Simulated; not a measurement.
# S8Ru4, PBE: a self-consistent calculation at fixed positions

Program: an electronic-structure code (development build), plane waves with its own PAW datasets. The cell is a crystal's, with a point defect. It was generated, and needn't be a real material.

## Input

Lengths are in Å, energies in eV and positions fractional. Keys for the starting density, mixing and convergence are left out.

```yaml
crystal:
  lattice:
    - [6.64717, -0.024259, -0.032113]
    - [-0.024259, 6.714839, -0.056215]
    - [-0.032113, -0.056215, 6.462708]
  atoms:
    - { symbol: S, position: [0.987106, 0.008345, 0.009567] }
    - { symbol: Ru, position: [0.492295, 0.997958, 0.477674] }
    - { symbol: Ru, position: [0.497668, 0.511362, 0.034672] }
    - { symbol: Ru, position: [0.997752, 0.488926, 0.509592] }
    - { symbol: Ru, position: [0.615687, 0.637146, 0.60788] }
    - { symbol: S, position: [0.873105, 0.392691, 0.11464] }
    - { symbol: S, position: [0.119224, 0.875815, 0.361084] }
    - { symbol: S, position: [0.386618, 0.118364, 0.872308] }
    - { symbol: S, position: [0.368185, 0.393114, 0.354179] }
    - { symbol: S, position: [0.125597, 0.628626, 0.880669] }
    - { symbol: S, position: [0.899835, 0.144407, 0.638685] }
    - { symbol: S, position: [0.63237, 0.87745, 0.128523] }
kpoints:
  mp_grid: { grid: [3, 3, 3], shift: [0.5, 0.5, 0.0] }
magnetization:
  spin_polarized: false
scf:
  occupations: { method: fermi_dirac }
  lower_state_search: "off"
hamiltonian:
  pseudopotentials: { kind: paw }
  xc: pbe
basis:
  ecutwfc: 420
```

## Result

- Free energy: -30720.0127 eV per cell, -2560.0011 eV per atom (its zero depends on the PAW datasets)
- Energy extrapolated to zero smearing: -30719.7522 eV per cell
- Valence electrons: 112
- k-points at the start of the run: 14
- Spin: not polarised

Electrons near each atom are the smooth valence density's integral over a sphere (radii in Å: S 1.32, Ru 1.40). The spheres may overlap, only waves up to 11 Å⁻¹ are summed, and the values aren't ionic charges.

| Atom | Electrons |
|---|---|
| S 1 | 4.84 |
| Ru 2 | 14.58 |
| Ru 3 | 14.65 |
| Ru 4 | 14.59 |
| Ru 5 | 14.53 |
| S 6 | 4.93 |
| S 7 | 4.93 |
| S 8 | 4.89 |
| S 9 | 5.10 |
| S 10 | 4.92 |
| S 11 | 4.94 |
| S 12 | 4.98 |

Long-wave Fourier components of the smooth valence density, as its integral over the cell times exp(-iG·r), in electrons:

| h k l | d, Å | Re | Im |
|---|---|---|---|
| 0 1 0 | 6.714 | -15.8 | 7.75 |
| 1 0 0 | 6.647 | -15.7 | 5.39 |
| 0 0 1 | 6.462 | -15.6 | 0.53 |
| 1 -1 0 | 4.741 | -0.33 | 3.68 |
| 1 1 0 | 4.706 | -8.90 | -11.6 |
| 0 1 -1 | 4.696 | -1.03 | -1.37 |
| 1 0 -1 | 4.656 | 0.43 | -5.03 |
| 0 1 1 | 4.616 | -6.32 | -6.69 |
| 1 0 1 | 4.611 | -6.94 | -2.16 |
| 1 1 -1 | 3.839 | 21.9 | 10.6 |
| 1 -1 1 | 3.832 | 19.8 | 1.29 |
| 1 -1 -1 | 3.813 | 21.6 | -2.84 |
| 1 1 1 | 3.770 | 33.6 | 6.69 |
| 0 2 0 | 3.357 | 33.5 | -7.42 |

This state isn't known to be the ground state.
